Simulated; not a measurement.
# EuNa2As2, RPBE: a self-consistent calculation at fixed positions

Program: an electronic-structure code (development build), plane waves with its own PAW datasets. The cell is a known structure type with other elements put in, then strained and with its atoms displaced. It was generated, and needn't be a real material.

## Input

Lengths are in Å, energies in eV and positions fractional. Keys for the starting density, mixing and convergence are left out.

```yaml
crystal:
  lattice:
    - [0.00701, 4.091078, 0.031915]
    - [4.12341, 0.00701, 0.017269]
    - [2.039911, 2.002288, -6.05474]
  atoms:
    - { symbol: Eu, position: [0.010878, 0.002009, 0.984106] }
    - { symbol: Na, position: [0.774516, 0.274645, 0.49271] }
    - { symbol: Na, position: [0.222063, 0.739033, 0.480816] }
    - { symbol: As, position: [0.390141, 0.345115, 0.25828] }
    - { symbol: As, position: [0.618019, 0.619719, 0.734196] }
kpoints:
  mp_grid: { grid: [5, 5, 3], shift: [0.0, 0.5, 0.5] }
magnetization:
  spin_polarized: false
scf:
  occupations: { method: fermi_dirac }
  lower_state_search: "off"
hamiltonian:
  pseudopotentials: { kind: paw }
  xc: rpbe
basis:
  ecutwfc: 420
```

## Result

- Free energy: -21472.9767 eV per cell, -4294.5953 eV per atom (its zero depends on the PAW datasets)
- Energy extrapolated to zero smearing: -21472.5479 eV per cell
- Valence electrons: 65
- k-points at the start of the run: 38
- Spin: not polarised

Electrons near each atom are the smooth valence density's integral over a sphere (radii in Å: Eu 1.40, Na 1.40, As 1.40). The spheres may overlap, only waves up to 11 Å⁻¹ are summed, and the values aren't ionic charges.

| Atom | Electrons |
|---|---|
| Eu 1 | 14.64 |
| Na 2 | 8.84 |
| Na 3 | 8.83 |
| As 4 | 14.14 |
| As 5 | 14.13 |

Long-wave Fourier components of the smooth valence density, as its integral over the cell times exp(-iG·r), in electrons:

| h k l | d, Å | Re | Im |
|---|---|---|---|
| 0 0 1 | 6.079 | -4.03 | 0.02 |
| 0 1 0 | 3.915 | -5.14 | -1.78 |
| 1 0 0 | 3.895 | -3.69 | -0.32 |
| 0 1 1 | 3.895 | -2.69 | -1.13 |
| 1 0 1 | 3.859 | -5.28 | 0.13 |
| 0 0 2 | 3.039 | 2.42 | 3.19 |
| 1 1 1 | 2.909 | 16.3 | 1.66 |
| 0 1 -1 | 2.902 | 26.2 | 0.22 |
| 1 0 -1 | 2.901 | 21.7 | -2.15 |
| 1 -1 0 | 2.899 | 15.4 | -3.84 |
| 0 1 2 | 2.878 | 21.5 | 3.78 |
| 1 0 2 | 2.857 | 28.8 | 2.10 |
| 1 1 0 | 2.641 | 20.4 | -1.09 |
| 1 -1 -1 | 2.622 | 22.1 | -1.89 |

This state isn't known to be the ground state.
